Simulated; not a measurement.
# ZrB12, a composed functional: a self-consistent calculation at fixed positions

Program: an electronic-structure code (development build), plane waves with its own PAW datasets. The cell matches entry 8100740 of the Crystallography Open Database, at 1.033 times its volume per atom.

## Input

Lengths are in Å, energies in eV and positions fractional. Keys for the starting density, mixing and convergence are left out.

```yaml
crystal:
  lattice:
    - [0.0, 3.741933, 3.741933]
    - [3.741933, 0.0, 3.741933]
    - [3.741933, 3.741933, 0.0]
  atoms:
    - { symbol: Zr, position: [0.0, 0.0, 0.0] }
    - { symbol: B, position: [0.83964, 0.5, 0.5] }
    - { symbol: B, position: [0.83964, 0.5, 0.16036] }
    - { symbol: B, position: [0.5, 0.83964, 0.16036] }
    - { symbol: B, position: [0.5, 0.83964, 0.5] }
    - { symbol: B, position: [0.16036, 0.5, 0.5] }
    - { symbol: B, position: [0.5, 0.16036, 0.5] }
    - { symbol: B, position: [0.5, 0.16036, 0.83964] }
    - { symbol: B, position: [0.16036, 0.5, 0.83964] }
    - { symbol: B, position: [0.16036, 0.83964, 0.5] }
    - { symbol: B, position: [0.5, 0.5, 0.83964] }
    - { symbol: B, position: [0.5, 0.5, 0.16036] }
    - { symbol: B, position: [0.83964, 0.16036, 0.5] }
kpoints:
  mp_grid: { grid: [4, 4, 4], shift: [0.0, 0.0, 0.0] }
magnetization:
  spin_polarized: false
scf:
  occupations: { method: fermi_dirac }
  lower_state_search: "off"
hamiltonian:
  pseudopotentials: { kind: paw }
  xc: { exchange: b88, correlation: pbe }
basis:
  ecutwfc: 420
```

## Result

- Free energy: -6078.5114 eV per cell, -467.5778 eV per atom (its zero depends on the PAW datasets)
- Energy extrapolated to zero smearing: -6078.4948 eV per cell
- Valence electrons: 48
- k-points at the start of the run: 8
- Spin: not polarised

Electrons near each atom are the smooth valence density's integral over a sphere (radii in Å: Zr 1.40, B 1.15). The spheres may overlap, only waves up to 11 Å⁻¹ are summed, and the values aren't ionic charges.

| Atom | Electrons |
|---|---|
| Zr 1 | 9.93 |
| B 2 | 3.43 |
| B 3 | 3.43 |
| B 4 | 3.43 |
| B 5 | 3.43 |
| B 6 | 3.43 |
| B 7 | 3.43 |
| B 8 | 3.43 |
| B 9 | 3.43 |
| B 10 | 3.43 |
| B 11 | 3.43 |
| B 12 | 3.43 |
| B 13 | 3.43 |

Long-wave Fourier components of the smooth valence density, as its integral over the cell times exp(-iG·r), in electrons:

| h k l | d, Å | Re | Im |
|---|---|---|---|
| 0 0 1 | 4.321 | 2.39 | 0.00 |
| 0 1 0 | 4.321 | 2.39 | 0.00 |
| 1 0 0 | 4.321 | 2.39 | 0.00 |
| 1 1 1 | 4.321 | 2.39 | 0.00 |
| 0 1 1 | 3.742 | 6.68 | 0.00 |
| 1 0 1 | 3.742 | 6.68 | 0.00 |
| 1 1 0 | 3.742 | 6.68 | 0.00 |
| 0 1 -1 | 2.646 | 1.38 | 0.00 |
| 1 0 -1 | 2.646 | 1.38 | 0.00 |
| 1 1 2 | 2.646 | 1.38 | 0.00 |
| 1 2 1 | 2.646 | 1.38 | 0.00 |
| 1 -1 0 | 2.646 | 1.38 | 0.00 |
| 2 1 1 | 2.646 | 1.38 | 0.00 |
| 0 1 2 | 2.256 | 6.21 | 0.00 |

This state isn't known to be the ground state.
